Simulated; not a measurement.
# NaYbSe2, PBE: a self-consistent calculation at fixed positions

Program: an electronic-structure code (development build), plane waves with its own PAW datasets. The cell is strained, with displaced atoms. It was generated, and needn't be a real material.

## Input

Lengths are in Å, energies in eV and positions fractional. Keys for the starting density, mixing and convergence are left out.

```yaml
crystal:
  lattice:
    - [2.022404, 3.515158, 0.017719]
    - [-2.018104, 3.512675, 0.008919]
    - [0.013586, -2.316359, 6.917322]
  atoms:
    - { symbol: Na, position: [0.015298, 0.981161, 0.007584] }
    - { symbol: Yb, position: [0.482339, 0.502688, 0.493762] }
    - { symbol: Se, position: [0.272544, 0.215572, 0.740116] }
    - { symbol: Se, position: [0.747494, 0.783452, 0.293663] }
kpoints:
  mp_grid: { grid: [5, 5, 3], shift: [0.0, 0.5, 0.5] }
magnetization:
  spin_polarized: false
scf:
  occupations: { method: fermi_dirac }
  lower_state_search: "off"
hamiltonian:
  pseudopotentials: { kind: paw }
  xc: pbe
basis:
  ecutwfc: 420
```

## Result

- Free energy: -26225.2860 eV per cell, -6556.3215 eV per atom (its zero depends on the PAW datasets)
- Energy extrapolated to zero smearing: -26225.1908 eV per cell
- Valence electrons: 65
- k-points at the start of the run: 38
- Spin: not polarised

Electrons near each atom are the smooth valence density's integral over a sphere (radii in Å: Na 1.40, Yb 1.40, Se 1.40). The spheres may overlap, only waves up to 11 Å⁻¹ are summed, and the values aren't ionic charges.

| Atom | Electrons |
|---|---|
| Na 1 | 8.25 |
| Yb 2 | 22.06 |
| Se 3 | 15.05 |
| Se 4 | 15.18 |

Long-wave Fourier components of the smooth valence density, as its integral over the cell times exp(-iG·r), in electrons:

| h k l | d, Å | Re | Im |
|---|---|---|---|
| 0 0 1 | 6.926 | -18.5 | -0.70 |
| 0 0 2 | 3.463 | 2.62 | 5.49 |
| 1 1 -1 | 3.460 | -9.84 | -0.47 |
| 1 0 0 | 3.460 | -12.5 | -2.50 |
| 0 1 0 | 3.452 | -5.63 | 1.17 |
| 1 1 0 | 3.336 | 1.10 | 3.18 |
| 0 1 -1 | 3.318 | 0.97 | -2.37 |
| 1 0 -1 | 3.313 | 1.62 | -0.07 |
| 1 0 1 | 2.916 | 43.5 | -2.13 |
| 0 1 1 | 2.903 | 42.3 | -1.23 |
| 1 1 -2 | 2.900 | 43.2 | 4.20 |
| 1 1 1 | 2.693 | -2.84 | -3.19 |
| 0 1 -2 | 2.677 | -6.55 | 3.32 |
| 1 0 -2 | 2.669 | -0.83 | 0.69 |

This state isn't known to be the ground state.
